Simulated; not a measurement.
# CoO2H, r2SCAN: a self-consistent calculation at fixed positions

Program: an electronic-structure code (development build), plane waves with its own PAW datasets. The cell matches entry 9009884 of the Crystallography Open Database, at 1.000 times its volume per atom.

## Input

Lengths are in Å, energies in eV and positions fractional. Keys for the starting density, mixing and convergence are left out.

```yaml
crystal:
  lattice:
    - [2.850977, 0.0, 0.0]
    - [-1.425488, 2.46902, 0.0]
    - [-1.425488, 0.823003, 4.383294]
  atoms:
    - { symbol: Co, position: [0.0, 0.0, 0.0] }
    - { symbol: O, position: [0.4051, 0.5949, 0.2153] }
    - { symbol: O, position: [0.5949, 0.4051, 0.7847] }
    - { symbol: H, position: [0.5, 0.5, 0.5] }
kpoints:
  mp_grid: { grid: [7, 7, 4], shift: [0.0, 0.0, 0.0] }
magnetization:
  spin_polarized: false
scf:
  occupations: { method: fermi_dirac }
  lower_state_search: "off"
hamiltonian:
  pseudopotentials: { kind: paw }
  xc: r2scan
basis:
  ecutwfc: 500
```

## Result

- Free energy: -6284.3852 eV per cell, -1571.0963 eV per atom (its zero depends on the PAW datasets)
- Energy extrapolated to zero smearing: -6284.3852 eV per cell
- Valence electrons: 30
- k-points at the start of the run: 60
- Spin: not polarised

Electrons near each atom are the smooth valence density's integral over a sphere (radii in Å: Co 1.39, O 0.95, H 0.66). The spheres may overlap, only waves up to 11 Å⁻¹ are summed, and the values aren't ionic charges.

| Atom | Electrons |
|---|---|
| Co 1 | 18.00 |
| O 2 | 5.82 |
| O 3 | 5.82 |
| H 4 | 0.74 |

Long-wave Fourier components of the smooth valence density, as its integral over the cell times exp(-iG·r), in electrons:

| h k l | d, Å | Re | Im |
|---|---|---|---|
| 0 0 1 | 4.383 | 16.0 | 0.00 |
| 1 -1 -1 | 2.427 | 4.39 | 0.00 |
| 0 1 0 | 2.427 | 4.39 | 0.00 |
| 1 0 0 | 2.427 | 4.39 | 0.00 |
| 1 -1 0 | 2.311 | 13.8 | 0.00 |
| 0 1 1 | 2.311 | 13.8 | 0.00 |
| 1 0 -1 | 2.311 | 13.8 | 0.00 |
| 0 0 2 | 2.192 | 4.44 | 0.00 |
| 0 1 -1 | 1.974 | 5.45 | 0.00 |
| 1 -1 -2 | 1.974 | 5.45 | 0.00 |
| 1 0 1 | 1.974 | 5.45 | 0.00 |
| 0 1 2 | 1.800 | 13.5 | 0.00 |
| 1 0 -2 | 1.800 | 13.5 | 0.00 |
| 1 -1 1 | 1.800 | 13.5 | 0.00 |

This state isn't known to be the ground state.
